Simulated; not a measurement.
# Cd7Tm3, r2SCAN: a self-consistent calculation at fixed positions

Program: an electronic-structure code (development build), plane waves with its own PAW datasets. The system is an isolated atom, molecule or cluster in a periodic box.

## Input

Lengths are in Å, energies in eV and positions fractional. Keys for the starting density, mixing and convergence are left out.

```yaml
crystal:
  lattice:
    - [16.094385, 0.0, 0.0]
    - [0.0, 15.655822, 0.0]
    - [0.0, 0.0, 15.300445]
  atoms:
    - { symbol: Cd, position: [0.470843735, 0.666618134, 0.561129919] }
    - { symbol: Cd, position: [0.587053802, 0.573358353, 0.658874826] }
    - { symbol: Cd, position: [0.324297391, 0.563706744, 0.52438416] }
    - { symbol: Cd, position: [0.675702609, 0.506074597, 0.485825705] }
    - { symbol: Tm, position: [0.626475715, 0.355860191, 0.598301883] }
    - { symbol: Cd, position: [0.443791795, 0.333381866, 0.654588129] }
    - { symbol: Cd, position: [0.415672023, 0.501431242, 0.341125174] }
    - { symbol: Cd, position: [0.493523682, 0.48502352, 0.534355538] }
    - { symbol: Tm, position: [0.366259737, 0.351568119, 0.468236686] }
    - { symbol: Tm, position: [0.576059766, 0.386079941, 0.373001643] }
kpoints:
  mp_grid: { grid: [1, 1, 1], shift: [0.0, 0.0, 0.0] }
magnetization:
  spin_polarized: false
scf:
  occupations: { method: fermi_dirac, width: 0.0354 }
  lower_state_search: standard
hamiltonian:
  pseudopotentials: { kind: paw }
  xc: r2scan
total_charge: 1
basis:
  ecutwfc: 500
```

## Result

- Free energy: -96631.4754 eV per cell, -9663.1475 eV per atom (its zero depends on the PAW datasets)
- Energy extrapolated to zero smearing: -96631.3536 eV per cell
- Valence electrons: 208
- k-points at the start of the run: 1
- Spin: not polarised

Electrons near each atom are the smooth valence density's integral over a sphere (radii in Å: Cd 1.40, Tm 1.40). The spheres may overlap, only waves up to 11 Å⁻¹ are summed, and the values aren't ionic charges.

| Atom | Electrons |
|---|---|
| Cd 1 | 18.67 |
| Cd 2 | 18.66 |
| Cd 3 | 18.63 |
| Cd 4 | 18.71 |
| Tm 5 | 20.82 |
| Cd 6 | 18.69 |
| Cd 7 | 18.67 |
| Cd 8 | 18.86 |
| Tm 9 | 20.81 |
| Tm 10 | 20.83 |

Long-wave Fourier components of the smooth valence density, as its integral over the cell times exp(-iG·r), in electrons:

| h k l | d, Å | Re | Im |
|---|---|---|---|
| 1 0 0 | 16.094 | -159 | -1.33 |
| 0 1 0 | 15.656 | -158 | -34.7 |
| 0 0 1 | 15.300 | -164 | 21.5 |
| 1 1 0 | 11.222 | 124 | 24.5 |
| 1 -1 0 | 11.222 | 114 | -29.0 |
| 1 0 1 | 11.089 | 112 | -15.1 |
| 1 0 -1 | 11.089 | 133 | 22.3 |
| 0 1 1 | 10.943 | 121 | 15.9 |
| 0 1 -1 | 10.943 | 129 | 32.7 |
| 1 1 1 | 9.049 | -82.6 | -11.7 |
| 1 1 -1 | 9.049 | -110 | -23.1 |
| 1 -1 1 | 9.049 | -80.2 | 27.0 |
| 1 -1 -1 | 9.049 | -93.1 | 9.75 |
| 2 0 0 | 8.047 | 56.0 | 2.67 |

This state isn't known to be the ground state.
